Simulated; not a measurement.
# Sc2I6, PBE: a self-consistent calculation at fixed positions

Program: an electronic-structure code (development build), plane waves with its own PAW datasets. The cell is a known structure type with other elements put in, at an estimated volume. It was generated, and needn't be a real material.

## Input

Lengths are in Å, energies in eV and positions fractional. Keys for the starting density, mixing and convergence are left out.

```yaml
crystal:
  lattice:
    - [0.0, 4.315752, 0.0]
    - [6.985675, -2.157876, 0.0]
    - [0.0, 0.0, -9.976686]
  atoms:
    - { symbol: Sc, position: [0.2562, 0.5124, 0.75] }
    - { symbol: Sc, position: [0.7438, 0.4876, 0.25] }
    - { symbol: I, position: [0.9211, 0.8422, 0.75] }
    - { symbol: I, position: [0.0789, 0.1578, 0.25] }
    - { symbol: I, position: [0.3557, 0.7114, 0.0661] }
    - { symbol: I, position: [0.6443, 0.2886, 0.5661] }
    - { symbol: I, position: [0.3557, 0.7114, 0.4339] }
    - { symbol: I, position: [0.6443, 0.2886, 0.9339] }
kpoints:
  mp_grid: { grid: [5, 3, 2], shift: [0.0, 0.5, 0.0] }
magnetization:
  spin_polarized: false
scf:
  occupations: { method: fermi_dirac }
  lower_state_search: "off"
hamiltonian:
  pseudopotentials: { kind: paw }
  xc: pbe
basis:
  ecutwfc: 420
```

## Result

- Free energy: -49357.0748 eV per cell, -6169.6344 eV per atom (its zero depends on the PAW datasets)
- Energy extrapolated to zero smearing: -49357.0733 eV per cell
- Valence electrons: 124
- k-points at the start of the run: 16
- Spin: not polarised

Electrons near each atom are the smooth valence density's integral over a sphere (radii in Å: Sc 1.40, I 1.40). The spheres may overlap, only waves up to 11 Å⁻¹ are summed, and the values aren't ionic charges.

| Atom | Electrons |
|---|---|
| Sc 1 | 9.12 |
| Sc 2 | 9.12 |
| I 3 | 15.05 |
| I 4 | 15.05 |
| I 5 | 15.05 |
| I 6 | 15.05 |
| I 7 | 15.05 |
| I 8 | 15.05 |

Long-wave Fourier components of the smooth valence density, as the integral over the cell of the density times exp(-iG·r), in electrons:

| h k l | d, Å | Re | Im |
|---|---|---|---|
| 0 1 0 | 6.986 | -16.8 | 0.00 |
| 0 1 1 | 5.722 | -3.02 | 0.00 |
| 0 1 -1 | 5.722 | 3.02 | 0.00 |
| 0 0 2 | 4.988 | -7.18 | 0.00 |
| 1 0 0 | 4.123 | -9.44 | 0.00 |
| 1 -1 0 | 4.123 | -9.44 | 0.00 |
| 0 1 2 | 4.060 | -6.65 | 0.00 |
| 0 1 -2 | 4.060 | -6.65 | 0.00 |
| 1 0 1 | 3.811 | -12.3 | 0.00 |
| 1 0 -1 | 3.811 | 12.3 | 0.00 |
| 1 -1 1 | 3.811 | 12.3 | 0.00 |
| 1 -1 -1 | 3.811 | -12.3 | 0.00 |
| 0 2 0 | 3.493 | -35.6 | 0.00 |
| 0 2 1 | 3.297 | -26.2 | 0.00 |

This state isn't known to be the ground state.
